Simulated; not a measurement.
# Fe2O6Ba2, r2SCAN +U: a self-consistent calculation at fixed positions

Program: an electronic-structure code (development build), plane waves with its own PAW datasets. The cell matches entry 4124844 of the Crystallography Open Database, at 0.981 times its volume per atom.

## Input

Lengths are in Å, energies in eV and positions fractional. Keys for the starting density, mixing and convergence are left out.

```yaml
crystal:
  lattice:
    - [3.99383187, 3.99383187, 0.0]
    - [0.0, 3.99383187, 3.99383187]
    - [3.99383187, 0.0, 3.99383187]
  atoms:
    - { symbol: Fe, position: [0.25, 0.25, 0.25] }
    - { symbol: Fe, position: [0.75, 0.75, 0.75] }
    - { symbol: O, position: [0.0, 0.5, 0.5] }
    - { symbol: O, position: [0.5, 0.0, 0.0] }
    - { symbol: O, position: [0.0, 0.5, 0.0] }
    - { symbol: O, position: [0.5, 0.0, 0.5] }
    - { symbol: O, position: [0.0, 0.0, 0.5] }
    - { symbol: O, position: [0.5, 0.5, 0.0] }
    - { symbol: Ba, position: [0.0, 0.0, 0.0] }
    - { symbol: Ba, position: [0.5, 0.5, 0.5] }
kpoints:
  mp_grid: { grid: [4, 4, 4], shift: [0.0, 0.0, 0.0] }
magnetization:
  spin_polarized: true
scf:
  occupations: { method: fermi_dirac, width: 0.0852 }
hamiltonian:
  pseudopotentials: { kind: paw }
  xc: r2scan
  hubbard:
    projectors: all-electron-ortho-atomic
    sites: [{ species: Fe, l: d, u: 5.41, j: 0.86 }]
basis:
  ecutwfc: 500
```

## Result

- Free energy: -24313.9427 eV per cell, -2431.3943 eV per atom (its zero depends on the PAW datasets)
- Energy extrapolated to zero smearing: -24313.8959 eV per cell
- Valence electrons: 88
- k-points at the start of the run: 36 (the crystal's symmetry wasn't imposed)
- Spin: collinear
- Total spin moment of the cell: about 8.3 μB

Electrons near each atom are the smooth valence density's integral over a sphere (radii in Å: Fe 1.40, O 0.95, Ba 1.40). The spheres may overlap, only waves up to 11 Å⁻¹ are summed, and the values aren't ionic charges. The spin moments are the program's own, from other spheres that don't overlap.

| Atom | Electrons | Spin moment, μB |
|---|---|---|
| Fe 1 | 15.80 | 3.83 |
| Fe 2 | 15.80 | 3.83 |
| O 3 | 5.68 | 0.01 |
| O 4 | 5.68 | 0.01 |
| O 5 | 5.68 | 0.01 |
| O 6 | 5.68 | 0.01 |
| O 7 | 5.68 | 0.01 |
| O 8 | 5.68 | 0.01 |
| Ba 9 | 7.44 | 0.00 |
| Ba 10 | 7.44 | 0.00 |

Long-wave Fourier components of the smooth valence density, as its integral over the cell times exp(-iG·r), in electrons:

| h k l | d, Å | Re | Im |
|---|---|---|---|
| 0 1 1 | 3.994 | -25.0 | 0.00 |
| 1 0 1 | 3.994 | -25.0 | 0.00 |
| 1 1 0 | 3.994 | -25.0 | 0.00 |
| 0 1 -1 | 2.824 | 18.7 | 0.00 |
| 1 0 -1 | 2.824 | 18.7 | 0.00 |
| 1 1 2 | 2.824 | 18.7 | 0.00 |
| 1 2 1 | 2.824 | 18.7 | 0.00 |
| 1 -1 0 | 2.824 | 18.7 | 0.00 |
| 2 1 1 | 2.824 | 18.7 | 0.00 |
| 0 0 2 | 2.306 | 6.53 | 0.00 |
| 0 2 0 | 2.306 | 6.53 | 0.00 |
| 2 0 0 | 2.306 | 6.53 | 0.00 |
| 2 2 2 | 2.306 | 6.53 | 0.00 |
| 0 2 2 | 1.997 | 36.5 | 0.00 |

This state isn't known to be the ground state.
